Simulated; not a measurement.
# SeO2Yb2, HSE06: a self-consistent calculation at fixed positions

Program: an electronic-structure code (development build), plane waves with its own PAW datasets. The cell matches entry 2310838 of the Crystallography Open Database, at 1.035 times its volume per atom.

## Input

Lengths are in Å, energies in eV and positions fractional. Keys for the starting density, mixing and convergence are left out.

```yaml
crystal:
  lattice:
    - [1.902373, 3.295005, 0.0]
    - [-1.902373, 3.295005, 0.0]
    - [0.0, 0.0, 6.774895]
  atoms:
    - { symbol: Se, position: [0.0, 0.0, 0.0] }
    - { symbol: O, position: [0.3333, 0.3334, 0.62] }
    - { symbol: O, position: [0.6667, 0.6666, 0.38] }
    - { symbol: Yb, position: [0.3333, 0.3334, 0.29] }
    - { symbol: Yb, position: [0.6667, 0.6666, 0.71] }
kpoints:
  mp_grid: { grid: [3, 3, 2], shift: [0, 0, 0] }
magnetization:
  spin_polarized: false
scf:
  occupations: { method: fermi_dirac }
hamiltonian:
  pseudopotentials: { kind: paw }
  xc: hse06
basis:
  ecutwfc: 420
```

## Result

The hybrid ran on the mesh above. Its free energy and density were then corrected to a 6×6×3 mesh, by adding the change that a PBE run showed between the two meshes.

- Free energy: -34198.6837 eV per cell, -6839.7367 eV per atom (its zero depends on the PAW datasets)
- Valence electrons: 76
- k-points at the start of the run: 8
- Spin: not polarised

Electrons near each atom are the smooth valence density's integral over a sphere (radii in Å: Se 1.40, O 0.95, Yb 1.40). The spheres may overlap, only waves up to 11 Å⁻¹ are summed, and the values aren't ionic charges.

| Atom | Electrons |
|---|---|
| Se 1 | 15.13 |
| O 2 | 5.74 |
| O 3 | 5.74 |
| Yb 4 | 22.10 |
| Yb 5 | 22.10 |

Long-wave Fourier components of the smooth valence density, as the integral over the cell of the density times exp(-iG·r), in electrons:

| h k l | d, Å | Re | Im |
|---|---|---|---|
| 0 0 1 | 6.775 | -4.53 | 0.00 |
| 0 0 2 | 3.387 | -18.3 | 0.00 |
| 0 1 0 | 3.295 | -10.6 | 0.00 |
| 1 0 0 | 3.295 | -10.6 | 0.00 |
| 1 1 0 | 3.295 | -10.6 | 0.00 |
| 0 1 1 | 2.963 | -3.64 | 0.00 |
| 0 1 -1 | 2.963 | 40.1 | 0.00 |
| 1 0 1 | 2.963 | -3.66 | 0.00 |
| 1 0 -1 | 2.963 | 40.1 | 0.00 |
| 1 1 1 | 2.963 | 40.1 | 0.00 |
| 1 1 -1 | 2.963 | -3.66 | 0.00 |
| 0 1 2 | 2.362 | 26.1 | 0.00 |
| 0 1 -2 | 2.362 | 15.9 | 0.00 |
| 1 0 2 | 2.362 | 26.1 | 0.00 |

This state isn't known to be the ground state.
